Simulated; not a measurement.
# AsSc, a composed functional: a self-consistent calculation at fixed positions

Program: an electronic-structure code (development build), plane waves with its own PAW datasets. The cell matches entry 1527138 of the Crystallography Open Database, at 0.978 times its volume per atom.

## Input

Lengths are in Å, energies in eV and positions fractional. Keys for the starting density, mixing and convergence are left out.

```yaml
crystal:
  lattice:
    - [0.0, 2.712187, 2.712187]
    - [2.712187, 0.0, 2.712187]
    - [2.712187, 2.712187, 0.0]
  atoms:
    - { symbol: As, position: [0.5, 0.5, 0.5] }
    - { symbol: Sc, position: [0.0, 0.0, 0.0] }
kpoints:
  mp_grid: { grid: [4, 4, 4], shift: [0, 0, 0] }
magnetization:
  spin_polarized: false
scf:
  occupations: { method: fermi_dirac }
hamiltonian:
  pseudopotentials: { kind: paw }
  xc:
    exchange: pbe
    correlation: pbe
    exx: { coeff: 0.172, omega: 0.197 }
basis:
  ecutwfc: 420
```

## Result

The hybrid ran on the mesh above. Its free energy and density were then corrected to a 6×6×6 mesh, by adding the change that a PBE run showed between the two meshes.

- Free energy: -6995.8029 eV per cell, -3497.9014 eV per atom (its zero depends on the PAW datasets)
- Valence electrons: 26
- k-points at the start of the run: 8
- Spin: not polarised

Electrons near each atom are the smooth valence density's integral over a sphere (radii in Å: As 1.40, Sc 1.40). The spheres may overlap, only waves up to 11 Å⁻¹ are summed, and the values aren't ionic charges.

| Atom | Electrons |
|---|---|
| As 1 | 14.34 |
| Sc 2 | 9.57 |

Long-wave Fourier components of the smooth valence density, as its integral over the cell times exp(-iG·r), in electrons:

| h k l | d, Å | Re | Im |
|---|---|---|---|
| 0 0 1 | 3.132 | -3.93 | 0.00 |
| 0 1 0 | 3.132 | -3.93 | 0.00 |
| 1 0 0 | 3.132 | -3.93 | 0.00 |
| 1 1 1 | 3.132 | -3.93 | 0.00 |
| 0 1 1 | 2.712 | 15.1 | 0.00 |
| 1 0 1 | 2.712 | 15.1 | 0.00 |
| 1 1 0 | 2.712 | 15.1 | 0.00 |
| 1 2 1 | 1.918 | 10.6 | 0.00 |
| 2 1 1 | 1.918 | 10.6 | 0.00 |
| 0 1 -1 | 1.918 | 10.6 | 0.00 |
| 1 0 -1 | 1.918 | 10.6 | 0.00 |
| 1 1 2 | 1.918 | 10.6 | 0.00 |
| 1 -1 0 | 1.918 | 10.6 | 0.00 |
| 0 1 2 | 1.635 | -2.71 | 0.00 |

This state isn't known to be the ground state.
